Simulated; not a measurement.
# C4Li4, r2SCAN: a self-consistent calculation at fixed positions

Program: an electronic-structure code (development build), plane waves with its own PAW datasets. The cell is strained, with displaced atoms. It was generated, and needn't be a real material.

## Input

Lengths are in Å, energies in eV and positions fractional. Keys for the starting density, mixing and convergence are left out.

```yaml
crystal:
  lattice:
    - [1.821299, 2.428191, 2.738061]
    - [3.635795, -4.849824, -0.001259]
    - [1.817609, 2.423986, -2.731843]
  atoms:
    - { symbol: C, position: [0.583091, 0.442877, 0.573976] }
    - { symbol: C, position: [0.06043, 0.931474, 0.07655] }
    - { symbol: C, position: [0.946564, 0.068888, 0.937755] }
    - { symbol: C, position: [0.434716, 0.571512, 0.417343] }
    - { symbol: Li, position: [0.982036, 0.249724, 0.52666] }
    - { symbol: Li, position: [0.483417, 0.746167, 0.989858] }
    - { symbol: Li, position: [0.514562, 0.250374, 0.993828] }
    - { symbol: Li, position: [0.027171, 0.750002, 0.492402] }
kpoints:
  mp_grid: { grid: [5, 3, 5], shift: [0.0, 0.0, 0.5] }
magnetization:
  spin_polarized: false
scf:
  occupations: { method: fermi_dirac }
  lower_state_search: "off"
hamiltonian:
  pseudopotentials: { kind: paw }
  xc: r2scan
basis:
  ecutwfc: 500
```

## Result

- Free energy: -1827.2902 eV per cell, -228.4113 eV per atom (its zero depends on the PAW datasets)
- Energy extrapolated to zero smearing: -1827.2902 eV per cell
- Valence electrons: 28
- k-points at the start of the run: 38
- Spin: not polarised

Electrons near each atom are the smooth valence density's integral over a sphere (radii in Å: C 1.06, Li 1.40). The spheres may overlap, only waves up to 11 Å⁻¹ are summed, and the values aren't ionic charges.

| Atom | Electrons |
|---|---|
| C 1 | 3.99 |
| C 2 | 4.18 |
| C 3 | 4.18 |
| C 4 | 3.99 |
| Li 5 | 2.93 |
| Li 6 | 2.95 |
| Li 7 | 2.89 |
| Li 8 | 2.98 |

Long-wave Fourier components of the smooth valence density, as the integral over the cell of the density times exp(-iG·r), in electrons:

| h k l | d, Å | Re | Im |
|---|---|---|---|
| 0 1 0 | 5.819 | -0.13 | 0.30 |
| 1 0 0 | 3.990 | 0.30 | 0.03 |
| 0 0 1 | 3.982 | 0.21 | 0.08 |
| 1 -1 0 | 3.632 | 6.56 | -0.10 |
| 0 1 -1 | 3.627 | 6.54 | -0.12 |
| 1 1 0 | 3.031 | 10.7 | -0.62 |
| 0 1 1 | 3.027 | 10.0 | -0.35 |
| 1 -1 1 | 2.956 | 0.38 | -0.12 |
| 1 0 1 | 2.911 | -1.63 | -0.17 |
| 0 2 0 | 2.909 | -1.37 | -0.37 |
| 1 0 -1 | 2.735 | 1.64 | -0.21 |
| 1 -2 0 | 2.600 | 0.25 | 0.01 |
| 0 2 -1 | 2.599 | 0.00 | 0.46 |
| 1 1 -1 | 2.475 | -0.59 | 0.44 |

This state isn't known to be the ground state.
